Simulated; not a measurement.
# Ni23, r2SCAN: a self-consistent calculation at fixed positions

Program: an electronic-structure code (development build), plane waves with its own PAW datasets. The cell is a slab in vacuum. It was generated, and needn't be a real material.

## Input

Lengths are in Å, energies in eV and positions fractional. Keys for the starting density, mixing and convergence are left out.

```yaml
crystal:
  lattice:
    - [2.429799, 0.0, 0.0]
    - [1.20858, -2.108609, 0.0]
    - [0.0, 0.0, 57.066119]
  atoms:
    - { symbol: Ni, position: [0.177075, 0.191358, 0.01764] }
    - { symbol: Ni, position: [0.514452, 0.458097, 0.050537] }
    - { symbol: Ni, position: [0.872722, 0.822772, 0.090255] }
    - { symbol: Ni, position: [0.155749, 0.197487, 0.125106] }
    - { symbol: Ni, position: [0.506185, 0.437232, 0.156615] }
    - { symbol: Ni, position: [0.855841, 0.903758, 0.187532] }
    - { symbol: Ni, position: [0.189087, 0.118743, 0.225012] }
    - { symbol: Ni, position: [0.469173, 0.421979, 0.25844] }
    - { symbol: Ni, position: [0.745984, 0.838375, 0.295022] }
    - { symbol: Ni, position: [0.170687, 0.078727, 0.333319] }
    - { symbol: Ni, position: [0.503053, 0.455022, 0.362718] }
    - { symbol: Ni, position: [0.782453, 0.773254, 0.397253] }
    - { symbol: Ni, position: [0.164702, 0.13298, 0.434341] }
    - { symbol: Ni, position: [0.479334, 0.408046, 0.467571] }
    - { symbol: Ni, position: [0.871837, 0.708702, 0.503624] }
    - { symbol: Ni, position: [0.199566, 0.052398, 0.534915] }
    - { symbol: Ni, position: [0.50667, 0.375174, 0.574282] }
    - { symbol: Ni, position: [0.883022, 0.784066, 0.607853] }
    - { symbol: Ni, position: [0.116612, 0.15772, 0.645757] }
    - { symbol: Ni, position: [0.437205, 0.396858, 0.677036] }
    - { symbol: Ni, position: [0.75931, 0.774326, 0.715075] }
    - { symbol: Ni, position: [0.137068, 0.119501, 0.748004] }
    - { symbol: Ni, position: [0.485138, 0.438316, 0.780972] }
kpoints:
  mp_grid: { grid: [8, 8, 1], shift: [0.5, 0.5, 0.0] }
magnetization:
  spin_polarized: false
scf:
  occupations: { method: gaussian, width: 0.1206 }
  lower_state_search: "off"
hamiltonian:
  pseudopotentials: { kind: paw }
  xc: r2scan
basis:
  ecutwfc: 500
```

## Result

- Free energy: -134435.0678 eV per cell, -5845.0029 eV per atom (its zero depends on the PAW datasets)
- Energy extrapolated to zero smearing: -134434.7982 eV per cell
- Valence electrons: 414
- k-points at the start of the run: 32
- Spin: not polarised

Electrons near each atom are the smooth valence density's integral over a sphere (radii in Å: Ni 1.38). The spheres may overlap, only waves up to 11 Å⁻¹ are summed, and the values aren't ionic charges.

| Atom | Electrons |
|---|---|
| Ni 1 | 17.95 |
| Ni 2 | 18.11 |
| Ni 3 | 18.02 |
| Ni 4 | 18.36 |
| Ni 5 | 18.68 |
| Ni 6 | 18.32 |
| Ni 7 | 18.17 |
| Ni 8 | 18.20 |
| Ni 9 | 18.01 |
| Ni 10 | 18.40 |
| Ni 11 | 18.63 |
| Ni 12 | 18.13 |
| Ni 13 | 18.20 |
| Ni 14 | 18.25 |
| Ni 15 | 18.38 |
| Ni 16 | 18.23 |
| Ni 17 | 18.14 |
| Ni 18 | 18.13 |
| Ni 19 | 18.30 |
| Ni 20 | 18.35 |
| Ni 21 | 18.18 |
| Ni 22 | 18.34 |
| Ni 23 | 17.95 |

Long-wave Fourier components of the smooth valence density, as its integral over the cell times exp(-iG·r), in electrons:

| h k l | d, Å | Re | Im |
|---|---|---|---|
| 0 0 1 | 57.066 | -77.8 | -58.2 |
| 0 0 2 | 28.533 | -25.9 | -74.4 |
| 0 0 3 | 19.022 | 14.1 | -52.8 |
| 0 0 4 | 14.267 | 18.3 | -9.40 |
| 0 0 5 | 11.413 | 1.09 | 7.07 |
| 0 0 6 | 9.511 | -5.85 | -10.2 |
| 0 0 7 | 8.152 | -8.55 | -26.2 |
| 0 0 8 | 7.133 | 16.8 | -22.7 |
| 0 0 9 | 6.341 | 10.3 | -14.1 |
| 0 0 10 | 5.707 | -12.1 | -1.19 |
| 0 0 11 | 5.188 | -9.17 | -4.60 |
| 0 0 12 | 4.755 | 4.24 | -24.9 |
| 0 0 13 | 4.390 | -4.32 | -5.19 |
| 0 0 14 | 4.076 | 0.80 | -20.6 |

This state isn't known to be the ground state.
